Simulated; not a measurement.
# PtCs2Cl6, PBE with spin-orbit coupling: a self-consistent calculation at fixed positions

Program: an electronic-structure code (development build), plane waves with its own PAW datasets. The cell is a known structure type with other elements put in, then strained and with its atoms displaced. It was generated, and needn't be a real material.

## Input

Lengths are in Å, energies in eV and positions fractional. Keys for the starting density, mixing and convergence are left out.

```yaml
crystal:
  lattice:
    - [-0.080348, 4.801711, 4.81227]
    - [4.892853, 0.021932, 4.70999]
    - [5.106578, 4.913155, -0.191793]
  atoms:
    - { symbol: Pt, position: [0.003257, 0.999701, 0.993878] }
    - { symbol: Cs, position: [0.238194, 0.2547, 0.26217] }
    - { symbol: Cs, position: [0.741627, 0.758057, 0.746876] }
    - { symbol: Cl, position: [0.77508, 0.235541, 0.233501] }
    - { symbol: Cl, position: [0.23011, 0.763012, 0.234772] }
    - { symbol: Cl, position: [0.230339, 0.760184, 0.778037] }
    - { symbol: Cl, position: [0.753723, 0.23356, 0.768247] }
    - { symbol: Cl, position: [0.225102, 0.26225, 0.751341] }
    - { symbol: Cl, position: [0.770192, 0.767412, 0.234915] }
kpoints:
  mp_grid: { grid: [3, 3, 3], shift: [0.5, 0.0, 0.5] }
magnetization:
  noncollinear: true
  spin_orbit: true
scf:
  occupations: { method: fermi_dirac, width: 0.0531 }
hamiltonian:
  pseudopotentials: { kind: paw_fr }
  xc: pbe
basis:
  ecutwfc: 420
```

## Result

- Free energy: -30395.5016 eV per cell, -3377.2780 eV per atom (its zero depends on the PAW datasets)
- Energy extrapolated to zero smearing: -30395.5016 eV per cell
- Valence electrons: 78
- k-points at the start of the run: 14
- Spin: spinor wavefunctions, with every site's spin moment under 0.01 μB

Electrons near each atom are the smooth valence density's integral over a sphere (radii in Å: Pt 1.40, Cs 1.40, Cl 1.28). The spheres may overlap, only waves up to 11 Å⁻¹ are summed, and the values aren't ionic charges.

| Atom | Electrons |
|---|---|
| Pt 1 | 17.24 |
| Cs 2 | 6.72 |
| Cs 3 | 6.72 |
| Cl 4 | 6.22 |
| Cl 5 | 6.30 |
| Cl 6 | 6.27 |
| Cl 7 | 6.27 |
| Cl 8 | 6.24 |
| Cl 9 | 6.29 |

Long-wave Fourier components of the smooth valence density, as the integral over the cell of the density times exp(-iG·r), in electrons:

| h k l | d, Å | Re | Im |
|---|---|---|---|
| 0 0 1 | 5.868 | 18.3 | 0.56 |
| 1 0 0 | 5.694 | 19.5 | -0.25 |
| 1 1 1 | 5.573 | 18.6 | 0.24 |
| 0 1 0 | 5.544 | 17.4 | -0.01 |
| 0 1 1 | 5.032 | 14.1 | 1.11 |
| 1 1 0 | 4.850 | 13.8 | 0.93 |
| 1 0 1 | 4.845 | 13.8 | -0.53 |
| 1 0 -1 | 3.600 | 12.1 | 0.62 |
| 1 1 2 | 3.537 | 11.8 | 0.80 |
| 0 1 -1 | 3.458 | 11.4 | 0.86 |
| 1 -1 0 | 3.445 | 11.3 | 1.31 |
| 2 1 1 | 3.398 | 11.4 | -0.70 |
| 1 2 1 | 3.393 | 11.2 | 1.70 |
| 0 1 2 | 3.093 | 10.4 | 0.96 |

This state isn't known to be the ground state.
